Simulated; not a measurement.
# U2Se2O2, revPBE0: a self-consistent calculation at fixed positions

Program: an electronic-structure code (development build), plane waves with its own PAW datasets. The cell matches entry 2001365 of the Crystallography Open Database, at 1.037 times its volume per atom.

## Input

Lengths are in Å, energies in eV and positions fractional. Keys for the starting density, mixing and convergence are left out.

```yaml
crystal:
  lattice:
    - [3.932308, 0.0, 0.0]
    - [0.0, 3.932308, 0.0]
    - [0.0, 0.0, 7.031595]
  atoms:
    - { symbol: U, position: [0.25, 0.25, 0.18946] }
    - { symbol: U, position: [0.75, 0.75, 0.81054] }
    - { symbol: Se, position: [0.25, 0.25, 0.6328] }
    - { symbol: Se, position: [0.75, 0.75, 0.3672] }
    - { symbol: O, position: [0.75, 0.25, 0.0] }
    - { symbol: O, position: [0.25, 0.75, 0.0] }
kpoints:
  mp_grid: { grid: [3, 3, 2], shift: [0, 0, 0] }
magnetization:
  spin_polarized: false
scf:
  occupations: { method: fermi_dirac, width: 0.0441 }
hamiltonian:
  pseudopotentials: { kind: paw }
  xc: revpbe0
basis:
  ecutwfc: 420
```

## Result

The hybrid ran on the mesh above. Its free energy and density were then corrected to a 5×5×3 mesh, by adding the change that a revPBE run showed between the two meshes.

- Free energy: -40285.2582 eV per cell, -6714.2097 eV per atom (its zero depends on the PAW datasets)
- Valence electrons: 72
- Spin: not polarised

Electrons near each atom are the smooth valence density's integral over a sphere (radii in Å: U 1.40, Se 1.40, O 0.95). The spheres may overlap, only waves up to 11 Å⁻¹ are summed, and the values aren't ionic charges.

| Atom | Electrons |
|---|---|
| U 1 | 10.73 |
| U 2 | 10.73 |
| Se 3 | 15.16 |
| Se 4 | 15.16 |
| O 5 | 5.77 |
| O 6 | 5.77 |

Long-wave Fourier components of the smooth valence density, as the integral over the cell of the density times exp(-iG·r), in electrons:

| h k l | d, Å | Re | Im |
|---|---|---|---|
| 0 0 2 | 3.516 | -2.45 | 0.00 |
| 0 1 1 | 3.432 | 5.37 | 0.00 |
| 0 1 -1 | 3.432 | -5.37 | 0.00 |
| 1 0 1 | 3.432 | 5.36 | 0.00 |
| 1 0 -1 | 3.432 | -5.36 | 0.00 |
| 1 1 0 | 2.781 | -21.6 | 0.00 |
| 1 -1 0 | 2.781 | 21.6 | 0.00 |
| 0 1 2 | 2.621 | -25.6 | 0.00 |
| 0 1 -2 | 2.621 | 25.6 | 0.00 |
| 1 0 2 | 2.621 | -25.5 | 0.00 |
| 1 0 -2 | 2.621 | 25.5 | 0.00 |
| 1 1 1 | 2.586 | 18.3 | 0.01 |
| 1 1 -1 | 2.586 | 18.3 | -0.01 |
| 1 -1 1 | 2.586 | -18.3 | 0.01 |

This state isn't known to be the ground state.
